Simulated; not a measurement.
# Er2Si4, PBE: a self-consistent calculation at fixed positions

Program: an electronic-structure code (development build), plane waves with its own PAW datasets. The cell is a known structure type with other elements put in, at an estimated volume. It was generated, and needn't be a real material.

## Input

Lengths are in Å, energies in eV and positions fractional. Keys for the starting density, mixing and convergence are left out.

```yaml
crystal:
  lattice:
    - [0.0, 3.985436, 0.0]
    - [3.985436, 0.0, 0.0]
    - [1.992718, 1.992718, -6.898836]
  atoms:
    - { symbol: Er, position: [0.0, 0.0, 0.0] }
    - { symbol: Er, position: [0.75, 0.25, 0.5] }
    - { symbol: Si, position: [0.417, 0.417, 0.166] }
    - { symbol: Si, position: [0.167, 0.667, 0.666] }
    - { symbol: Si, position: [0.333, 0.833, 0.334] }
    - { symbol: Si, position: [0.583, 0.583, 0.834] }
kpoints:
  mp_grid: { grid: [5, 5, 3], shift: [0.5, 0.5, 0.0] }
magnetization:
  spin_polarized: false
scf:
  occupations: { method: gaussian, width: 0.0383 }
  lower_state_search: "off"
hamiltonian:
  pseudopotentials: { kind: paw }
  xc: pbe
basis:
  ecutwfc: 420
```

## Result

- Free energy: -26718.2764 eV per cell, -4453.0461 eV per atom (its zero depends on the PAW datasets)
- Energy extrapolated to zero smearing: -26718.2509 eV per cell
- Valence electrons: 60
- k-points at the start of the run: 24
- Spin: not polarised

Electrons near each atom are the smooth valence density's integral over a sphere (radii in Å: Er 1.40, Si 1.40). The spheres may overlap, only waves up to 11 Å⁻¹ are summed, and the values aren't ionic charges.

| Atom | Electrons |
|---|---|
| Er 1 | 20.10 |
| Er 2 | 20.10 |
| Si 3 | 3.71 |
| Si 4 | 3.71 |
| Si 5 | 3.71 |
| Si 6 | 3.71 |

Long-wave Fourier components of the smooth valence density, as its integral over the cell times exp(-iG·r), in electrons:

| h k l | d, Å | Re | Im |
|---|---|---|---|
| 0 1 0 | 3.829 | 13.5 | -13.5 |
| 0 1 1 | 3.829 | 13.5 | 13.5 |
| 1 0 0 | 3.829 | 13.5 | 13.5 |
| 1 0 1 | 3.829 | 13.5 | -13.5 |
| 0 0 2 | 3.449 | 28.6 | 0.00 |
| 0 1 2 | 3.012 | 14.5 | -14.5 |
| 0 1 -1 | 3.012 | 14.5 | 14.5 |
| 1 0 2 | 3.012 | 14.5 | 14.5 |
| 1 0 -1 | 3.012 | 14.5 | -14.5 |
| 1 1 0 | 2.609 | 27.6 | 0.00 |
| 1 1 2 | 2.609 | 27.6 | 0.00 |
| 1 -1 1 | 2.609 | 27.6 | 0.00 |
| 1 -1 -1 | 2.609 | 27.6 | 0.00 |
| 0 1 -2 | 2.269 | 12.2 | -12.2 |

This state isn't known to be the ground state.
